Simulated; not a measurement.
# Pb2F2Cl2, PBE: a self-consistent calculation at fixed positions

Program: an electronic-structure code (development build), plane waves with its own PAW datasets. The cell is a known structure type with other elements put in, then strained and with its atoms displaced. It was generated, and needn't be a real material.

## Input

Lengths are in Å, energies in eV and positions fractional. Keys for the starting density, mixing and convergence are left out.

```yaml
crystal:
  lattice:
    - [4.063894, 0.012794, 0.023729]
    - [0.012794, 4.066211, -0.014062]
    - [0.043088, -0.025534, 7.36743]
  atoms:
    - { symbol: Pb, position: [0.995862, 0.471693, 0.214002] }
    - { symbol: Pb, position: [0.555659, 0.974086, 0.81161] }
    - { symbol: F, position: [0.983296, 0.007613, 0.019448] }
    - { symbol: F, position: [0.511924, 0.502516, 0.992264] }
    - { symbol: Cl, position: [0.969099, 0.475063, 0.67638] }
    - { symbol: Cl, position: [0.497335, 0.026919, 0.368594] }
kpoints:
  mp_grid: { grid: [5, 5, 3], shift: [0.5, 0.5, 0.0] }
magnetization:
  spin_polarized: false
scf:
  occupations: { method: fermi_dirac }
  lower_state_search: "off"
hamiltonian:
  pseudopotentials: { kind: paw }
  xc: pbe
basis:
  ecutwfc: 420
```

## Result

- Free energy: -27593.4392 eV per cell, -4598.9065 eV per atom (its zero depends on the PAW datasets)
- Energy extrapolated to zero smearing: -27593.4392 eV per cell
- Valence electrons: 56
- k-points at the start of the run: 38
- Spin: not polarised

Electrons near each atom are the smooth valence density's integral over a sphere (radii in Å: Pb 1.40, F 0.96, Cl 1.28). The spheres may overlap, only waves up to 11 Å⁻¹ are summed, and the values aren't ionic charges.

| Atom | Electrons |
|---|---|
| Pb 1 | 11.75 |
| Pb 2 | 11.83 |
| F 3 | 6.70 |
| F 4 | 6.69 |
| Cl 5 | 6.23 |
| Cl 6 | 6.20 |

Long-wave Fourier components of the smooth valence density, as its integral over the cell times exp(-iG·r), in electrons:

| h k l | d, Å | Re | Im |
|---|---|---|---|
| 0 0 1 | 7.367 | 13.7 | -0.04 |
| 0 1 0 | 4.066 | 0.00 | -1.91 |
| 1 0 0 | 4.064 | 0.41 | 5.44 |
| 0 0 2 | 3.683 | -5.64 | 2.35 |
| 1 0 1 | 3.576 | -3.42 | -8.09 |
| 0 1 -1 | 3.570 | 3.01 | -7.39 |
| 0 1 1 | 3.549 | -2.43 | 8.97 |
| 1 0 -1 | 3.541 | 3.08 | 11.8 |
| 1 1 0 | 2.884 | -9.74 | -0.94 |
| 1 -1 0 | 2.865 | -9.14 | 4.25 |
| 1 0 2 | 2.745 | -4.11 | -15.9 |
| 0 1 -2 | 2.739 | 3.81 | -10.7 |
| 0 1 2 | 2.720 | 1.42 | 11.5 |
| 1 0 -2 | 2.713 | -2.29 | 13.2 |

This state isn't known to be the ground state.
